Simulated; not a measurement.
# SeO, PBE: a self-consistent calculation at fixed positions

Program: an electronic-structure code (development build), plane waves with its own PAW datasets. The system is an isolated atom, molecule or cluster in a periodic box.

## Input

Lengths are in Å, energies in eV and positions fractional. Keys for the starting density, mixing and convergence are left out.

```yaml
crystal:
  lattice:
    - [7.780279, 0.0, 0.0]
    - [0.0, 7.810441, 0.0]
    - [0.0, 0.0, 11.362076]
  atoms:
    - { symbol: Se, position: [0.587082, 0.038696, 0.065887] }
    - { symbol: O, position: [0.497287, 0.118469, 0.251491] }
kpoints:
  mp_grid: { grid: [1, 1, 1], shift: [0.0, 0.0, 0.0] }
magnetization:
  spin_polarized: false
scf:
  occupations: { method: fermi_dirac }
  lower_state_search: "off"
hamiltonian:
  pseudopotentials: { kind: paw }
  xc: pbe
basis:
  ecutwfc: 420
```

## Result

- Free energy: -6030.2201 eV per cell, -3015.1100 eV per atom (its zero depends on the PAW datasets)
- Energy extrapolated to zero smearing: -6030.0814 eV per cell
- Valence electrons: 22
- k-points at the start of the run: 1
- Spin: not polarised

Electrons near each atom are the smooth valence density's integral over a sphere (radii in Å: Se 1.40, O 0.95). The spheres may overlap, only waves up to 11 Å⁻¹ are summed, and the values aren't ionic charges.

| Atom | Electrons |
|---|---|
| Se 1 | 14.40 |
| O 2 | 5.14 |

Long-wave Fourier components of the smooth valence density, as its integral over the cell times exp(-iG·r), in electrons:

| h k l | d, Å | Re | Im |
|---|---|---|---|
| 0 0 1 | 11.362 | 13.9 | -12.2 |
| 0 1 0 | 7.810 | 18.6 | -7.52 |
| 1 0 0 | 7.780 | -18.4 | 7.54 |
| 0 1 1 | 6.436 | 7.41 | -12.9 |
| 0 1 -1 | 6.436 | 17.9 | 6.66 |
| 1 0 1 | 6.420 | -8.21 | 17.4 |
| 1 0 -1 | 6.420 | -14.1 | -3.85 |
| 0 0 2 | 5.681 | 3.83 | -10.2 |
| 1 1 0 | 5.512 | -13.8 | 13.5 |
| 1 -1 0 | 5.512 | -17.2 | 0.30 |
| 1 1 1 | 4.959 | -1.19 | 16.5 |
| 1 1 -1 | 4.959 | -16.0 | 0.87 |
| 1 -1 1 | 4.959 | -13.7 | 12.7 |
| 1 -1 -1 | 4.959 | -9.64 | -5.40 |

This state isn't known to be the ground state.
